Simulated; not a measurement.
# YIrS4Si2, BLYP: a self-consistent calculation at fixed positions

Program: an electronic-structure code (development build), plane waves with its own PAW datasets. The cell is a known structure type with other elements put in, then strained and with its atoms displaced. It was generated, and needn't be a real material.

## Input

Lengths are in Å, energies in eV and positions fractional. Keys for the starting density, mixing and convergence are left out.

```yaml
crystal:
  lattice:
    - [4.420089, -9.2e-05, -8.2e-05]
    - [-9.2e-05, 4.420194, 2.0e-05]
    - [-0.000162, 4.0e-05, 8.714657]
  atoms:
    - { symbol: "Y", position: [0.997301, 0.017815, 0.494361] }
    - { symbol: Ir, position: [0.02747, 0.98796, 0.007561] }
    - { symbol: S, position: [0.026581, 0.479695, 0.148148] }
    - { symbol: S, position: [0.467509, 0.01212, 0.162324] }
    - { symbol: S, position: [0.027396, 0.469029, 0.824405] }
    - { symbol: S, position: [0.492145, 0.006303, 0.819971] }
    - { symbol: Si, position: [0.539371, 0.463519, 0.377998] }
    - { symbol: Si, position: [0.540314, 0.465081, 0.59511] }
kpoints:
  mp_grid: { grid: [4, 4, 2], shift: [0.5, 0.5, 0.5] }
magnetization:
  spin_polarized: false
scf:
  occupations: { method: fermi_dirac }
  lower_state_search: "off"
hamiltonian:
  pseudopotentials: { kind: paw }
  xc: blyp
basis:
  ecutwfc: 420
```

## Result

- Free energy: -20723.6379 eV per cell, -2590.4547 eV per atom (its zero depends on the PAW datasets)
- Energy extrapolated to zero smearing: -20723.5524 eV per cell
- Valence electrons: 60
- k-points at the start of the run: 16
- Spin: not polarised

Electrons near each atom are the smooth valence density's integral over a sphere (radii in Å: Y 1.40, Ir 1.40, S 1.32, Si 1.40). The spheres may overlap, only waves up to 11 Å⁻¹ are summed, and the values aren't ionic charges.

| Atom | Electrons |
|---|---|
| Y 1 | 8.68 |
| Ir 2 | 15.73 |
| S 3 | 5.20 |
| S 4 | 5.22 |
| S 5 | 5.09 |
| S 6 | 5.09 |
| Si 7 | 3.54 |
| Si 8 | 3.55 |

Long-wave Fourier components of the smooth valence density, as its integral over the cell times exp(-iG·r), in electrons:

| h k l | d, Å | Re | Im |
|---|---|---|---|
| 0 0 1 | 8.715 | 11.6 | -0.75 |
| 0 1 0 | 4.420 | 15.7 | -2.66 |
| 1 0 0 | 4.420 | 15.5 | -3.34 |
| 0 0 2 | 4.357 | 13.2 | -1.66 |
| 0 1 1 | 3.942 | 8.27 | 0.94 |
| 0 1 -1 | 3.942 | 8.05 | 2.26 |
| 1 0 -1 | 3.942 | 9.07 | -3.62 |
| 1 0 1 | 3.942 | 8.17 | -4.61 |
| 1 -1 0 | 3.126 | 6.68 | -2.17 |
| 1 1 0 | 3.125 | 6.93 | -2.02 |
| 1 0 -2 | 3.103 | 15.9 | 0.21 |
| 0 1 2 | 3.103 | 14.4 | -0.09 |
| 0 1 -2 | 3.103 | 14.1 | 1.14 |
| 1 0 2 | 3.103 | 14.7 | -1.49 |

This state isn't known to be the ground state.
